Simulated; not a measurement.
# OsZr, r2SCAN0: a self-consistent calculation at fixed positions

Program: an electronic-structure code (development build), plane waves with its own PAW datasets. The cell is a known structure type with other elements put in, then strained and with its atoms displaced. It was generated, and needn't be a real material.

## Input

Lengths are in Å, energies in eV and positions fractional. Keys for the starting density, mixing and convergence are left out.

```yaml
crystal:
  lattice:
    - [3.176233, 0.003219, -0.00249]
    - [0.003219, 3.175229, -0.001856]
    - [-0.00249, -0.001856, 3.161703]
  atoms:
    - { symbol: Os, position: [0.499875, 0.49697, 0.542642] }
    - { symbol: Zr, position: [0.989974, 0.995454, 0.004703] }
kpoints:
  mp_grid: { grid: [4, 4, 4], shift: [0, 0, 0] }
magnetization:
  spin_polarized: false
scf:
  occupations: { method: fermi_dirac, width: 0.0355 }
hamiltonian:
  pseudopotentials: { kind: paw }
  xc: r2scan0
basis:
  ecutwfc: 500
```

## Result

The hybrid ran on the mesh above. Its free energy and density were then corrected to a 6×6×6 mesh, by adding the change that an r2SCAN run showed between the two meshes.

- Free energy: -15589.1752 eV per cell, -7794.5876 eV per atom (its zero depends on the PAW datasets)
- Valence electrons: 28
- k-points at the start of the run: 36
- Spin: not polarised

Electrons near each atom are the smooth valence density's integral over a sphere (radii in Å: Os 1.40, Zr 1.40). The spheres may overlap, only waves up to 11 Å⁻¹ are summed, and the values aren't ionic charges.

| Atom | Electrons |
|---|---|
| Os 1 | 15.15 |
| Zr 2 | 10.43 |

Long-wave Fourier components of the smooth valence density, as its integral over the cell times exp(-iG·r), in electrons:

| h k l | d, Å | Re | Im |
|---|---|---|---|
| 1 0 0 | 3.176 | -3.36 | 0.40 |
| 0 1 0 | 3.175 | -3.35 | 0.00 |
| 0 0 1 | 3.162 | -2.98 | 2.39 |
| 1 1 0 | 2.248 | 10.1 | 0.47 |
| 1 -1 0 | 2.243 | 10.0 | 0.02 |
| 1 0 -1 | 2.243 | 9.81 | 2.00 |
| 0 1 -1 | 2.242 | 9.79 | 1.98 |
| 0 1 1 | 2.239 | 9.84 | -1.53 |
| 1 0 1 | 2.239 | 9.79 | -1.51 |
| 1 1 -1 | 1.834 | -1.45 | -0.87 |
| 1 1 1 | 1.830 | -1.48 | 1.18 |
| 1 -1 -1 | 1.830 | -1.48 | -0.86 |
| 1 -1 1 | 1.829 | -1.43 | 1.18 |
| 2 0 0 | 1.588 | 4.62 | 0.22 |

This state isn't known to be the ground state.
